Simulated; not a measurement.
# S8La6, PBE: a self-consistent calculation at fixed positions

Program: an electronic-structure code (development build), plane waves with its own PAW datasets. The cell is a known structure type with other elements put in, then strained and with its atoms displaced. It was generated, and needn't be a real material.

## Input

Lengths are in Å, energies in eV and positions fractional. Keys for the starting density, mixing and convergence are left out.

```yaml
crystal:
  lattice:
    - [-4.525939, 4.513213, 4.416213]
    - [4.424467, -4.538185, 4.339713]
    - [4.419462, 4.431707, -4.441185]
  atoms:
    - { symbol: S, position: [0.163725, 0.154973, 0.154558] }
    - { symbol: S, position: [0.847814, 0.489849, 0.992986] }
    - { symbol: S, position: [0.495439, 0.0013, 0.353611] }
    - { symbol: S, position: [0.980706, 0.840923, 0.481807] }
    - { symbol: S, position: [0.356476, 0.505083, 0.001594] }
    - { symbol: S, position: [0.654942, 0.652248, 0.657843] }
    - { symbol: S, position: [0.009634, 0.360524, 0.517675] }
    - { symbol: S, position: [0.505942, 0.007505, 0.865169] }
    - { symbol: La, position: [0.251711, 0.626852, 0.37575] }
    - { symbol: La, position: [0.391696, 0.256496, 0.633821] }
    - { symbol: La, position: [0.745207, 0.866409, 0.121234] }
    - { symbol: La, position: [0.131353, 0.764947, 0.873366] }
    - { symbol: La, position: [0.632243, 0.396607, 0.27564] }
    - { symbol: La, position: [0.884381, 0.117984, 0.740527] }
kpoints:
  mp_grid: { grid: [3, 3, 3], shift: [0.5, 0.0, 0.5] }
magnetization:
  spin_polarized: false
scf:
  occupations: { method: fermi_dirac }
  lower_state_search: "off"
hamiltonian:
  pseudopotentials: { kind: paw }
  xc: pbe
basis:
  ecutwfc: 420
```

## Result

- Free energy: -44747.2761 eV per cell, -3196.2340 eV per atom (its zero depends on the PAW datasets)
- Energy extrapolated to zero smearing: -44747.1170 eV per cell
- Valence electrons: 114
- k-points at the start of the run: 14
- Spin: not polarised

Electrons near each atom are the smooth valence density's integral over a sphere (radii in Å: S 1.32, La 1.40). The spheres may overlap, only waves up to 11 Å⁻¹ are summed, and the values aren't ionic charges.

| Atom | Electrons |
|---|---|
| S 1 | 5.36 |
| S 2 | 5.33 |
| S 3 | 5.36 |
| S 4 | 5.40 |
| S 5 | 5.36 |
| S 6 | 5.40 |
| S 7 | 5.35 |
| S 8 | 5.35 |
| La 9 | 8.15 |
| La 10 | 8.17 |
| La 11 | 8.17 |
| La 12 | 8.17 |
| La 13 | 8.18 |
| La 14 | 8.16 |

Long-wave Fourier components of the smooth valence density, as its integral over the cell times exp(-iG·r), in electrons:

| h k l | d, Å | Re | Im |
|---|---|---|---|
| 1 -1 0 | 6.364 | 1.76 | -1.16 |
| 1 0 -1 | 6.294 | -0.07 | -1.91 |
| 0 1 -1 | 6.275 | -0.05 | 0.12 |
| 1 0 0 | 6.237 | -1.06 | 0.69 |
| 0 0 1 | 6.213 | -0.99 | 0.62 |
| 0 1 0 | 6.149 | -0.89 | 1.31 |
| 1 -1 1 | 4.471 | -0.06 | 0.11 |
| 1 -1 -1 | 4.420 | 0.38 | 0.77 |
| 1 1 -1 | 4.377 | -0.04 | -2.39 |
| 2 -1 0 | 3.667 | -0.76 | 10.3 |
| 2 -1 -1 | 3.664 | -1.51 | 5.55 |
| 1 -2 1 | 3.653 | -1.81 | -8.70 |
| 2 0 -1 | 3.627 | 0.19 | -9.88 |
| 0 1 -2 | 3.623 | 2.57 | 7.99 |

This state isn't known to be the ground state.
